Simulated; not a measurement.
# PdSbYb, PBE +U: a self-consistent calculation at fixed positions

Program: an electronic-structure code (development build), plane waves with its own PAW datasets. The cell matches entry 1538721 of the Crystallography Open Database, at 1.031 times its volume per atom.

## Input

Lengths are in Å, energies in eV and positions fractional. Keys for the starting density, mixing and convergence are left out.

```yaml
crystal:
  lattice:
    - [0.0, 3.26845122, 3.26845122]
    - [3.26845122, 0.0, 3.26845122]
    - [3.26845122, 3.26845122, 0.0]
  atoms:
    - { symbol: Pd, position: [0.0, 0.0, 0.0], spin: 1.0 }
    - { symbol: Sb, position: [0.5, 0.5, 0.5] }
    - { symbol: Yb, position: [0.25, 0.25, 0.25], spin: 1.0 }
kpoints:
  mp_grid: { grid: [5, 5, 5], shift: [0.0, 0.0, 0.0] }
magnetization:
  spin_polarized: true
scf:
  occupations: { method: methfessel_paxton, width: 0.0279 }
hamiltonian:
  pseudopotentials: { kind: paw }
  xc: pbe
  hubbard:
    projectors: all-electron-ortho-atomic
    sites:
      - { species: Pd, l: d, u_eff: 1.95 }
      - { species: Yb, l: f, u_eff: 5.22 }
basis:
  ecutwfc: 420
```

## Result

- Free energy: -27251.5601 eV per cell, -9083.8534 eV per atom (its zero depends on the PAW datasets)
- Energy extrapolated to zero smearing: -27251.5601 eV per cell
- Valence electrons: 57
- k-points at the start of the run: 63 (the crystal's symmetry wasn't imposed)
- Spin: collinear
- Total spin moment of the cell: about -0.3 μB

Electrons near each atom are the smooth valence density's integral over a sphere (radii in Å: Pd 1.40, Sb 1.40, Yb 1.40). The spheres may overlap, only waves up to 11 Å⁻¹ are summed, and the values aren't ionic charges. The spin moments are the program's own, from other spheres that don't overlap.

| Atom | Electrons | Spin moment, μB |
|---|---|---|
| Pd 1 | 17.28 | -0.07 |
| Sb 2 | 13.21 | -0.07 |
| Yb 3 | 22.40 | -0.06 |

Long-wave Fourier components of the smooth valence density, as its integral over the cell times exp(-iG·r), in electrons:

| h k l | d, Å | Re | Im |
|---|---|---|---|
| 0 0 1 | 3.774 | 3.11 | -18.5 |
| 0 1 0 | 3.774 | 3.11 | -18.5 |
| 1 0 0 | 3.774 | 3.11 | -18.5 |
| 1 1 1 | 3.774 | 3.11 | 18.5 |
| 0 1 1 | 3.268 | 4.59 | 0.00 |
| 1 0 1 | 3.268 | 4.59 | 0.00 |
| 1 1 0 | 3.268 | 4.59 | 0.00 |
| 0 1 -1 | 2.311 | 29.7 | 0.00 |
| 1 0 -1 | 2.311 | 29.7 | 0.00 |
| 1 1 2 | 2.311 | 29.7 | 0.00 |
| 1 2 1 | 2.311 | 29.7 | 0.00 |
| 1 -1 0 | 2.311 | 29.7 | 0.00 |
| 2 1 1 | 2.311 | 29.7 | 0.00 |
| 0 1 2 | 1.971 | 1.54 | 11.7 |

This state isn't known to be the ground state.
